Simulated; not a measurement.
# Yb4Rh4Al4, a composed functional: a self-consistent calculation at fixed positions

Program: an electronic-structure code (development build), plane waves with its own PAW datasets. The cell matches entry 8101624 of the Crystallography Open Database, at 1.049 times its volume per atom.

## Input

Lengths are in Å, energies in eV and positions fractional. Keys for the starting density, mixing and convergence are left out.

```yaml
crystal:
  lattice:
    - [6.86885, 0.0, 0.0]
    - [0.0, 4.191817, 0.0]
    - [0.0, 0.0, 8.018907]
  atoms:
    - { symbol: Yb, position: [0.03427, 0.25, 0.67825] }
    - { symbol: Yb, position: [0.46573, 0.75, 0.17825] }
    - { symbol: Yb, position: [0.53427, 0.25, 0.82175] }
    - { symbol: Yb, position: [0.96573, 0.75, 0.32175] }
    - { symbol: Rh, position: [0.2647, 0.25, 0.37582] }
    - { symbol: Rh, position: [0.2353, 0.75, 0.87582] }
    - { symbol: Rh, position: [0.7647, 0.25, 0.12418] }
    - { symbol: Rh, position: [0.7353, 0.75, 0.62418] }
    - { symbol: Al, position: [0.13678, 0.25, 0.05922] }
    - { symbol: Al, position: [0.36322, 0.75, 0.55922] }
    - { symbol: Al, position: [0.63678, 0.25, 0.44078] }
    - { symbol: Al, position: [0.86322, 0.75, 0.94078] }
kpoints:
  mp_grid: { grid: [3, 4, 3], shift: [0.0, 0.0, 0.5] }
magnetization:
  spin_polarized: false
scf:
  occupations: { method: fermi_dirac }
  lower_state_search: "off"
hamiltonian:
  pseudopotentials: { kind: paw }
  xc: { exchange: { pbe: 0.51, b88: 0.49 }, correlation: pbe }
basis:
  ecutwfc: 420
```

## Result

- Free energy: -83056.1308 eV per cell, -6921.3442 eV per atom (its zero depends on the PAW datasets)
- Energy extrapolated to zero smearing: -83055.8364 eV per cell
- Valence electrons: 176
- k-points at the start of the run: 12
- Spin: not polarised

Electrons near each atom are the smooth valence density's integral over a sphere (radii in Å: Yb 1.40, Rh 1.40, Al 1.40). The spheres may overlap, only waves up to 11 Å⁻¹ are summed, and the values aren't ionic charges.

| Atom | Electrons |
|---|---|
| Yb 1 | 22.12 |
| Yb 2 | 22.12 |
| Yb 3 | 22.12 |
| Yb 4 | 22.12 |
| Rh 5 | 16.37 |
| Rh 6 | 16.37 |
| Rh 7 | 16.37 |
| Rh 8 | 16.37 |
| Al 9 | 2.18 |
| Al 10 | 2.18 |
| Al 11 | 2.18 |
| Al 12 | 2.18 |

Long-wave Fourier components of the smooth valence density, as its integral over the cell times exp(-iG·r), in electrons:

| h k l | d, Å | Re | Im |
|---|---|---|---|
| 1 0 1 | 5.217 | -27.1 | 0.00 |
| 1 0 -1 | 5.217 | -27.1 | 0.00 |
| 0 0 2 | 4.010 | -43.0 | 0.00 |
| 0 1 1 | 3.715 | 29.3 | 0.00 |
| 0 1 -1 | 3.715 | -29.3 | 0.00 |
| 1 0 2 | 3.463 | 34.1 | 0.00 |
| 1 0 -2 | 3.463 | -34.1 | 0.00 |
| 2 0 0 | 3.434 | 16.8 | 0.00 |
| 1 1 1 | 3.268 | 37.0 | 0.00 |
| 1 1 -1 | 3.268 | 37.0 | 0.00 |
| 1 -1 1 | 3.268 | -37.0 | 0.00 |
| 1 -1 -1 | 3.268 | -37.0 | 0.00 |
| 2 0 1 | 3.157 | 30.4 | 0.00 |
| 2 0 -1 | 3.157 | -30.4 | 0.00 |

This state isn't known to be the ground state.
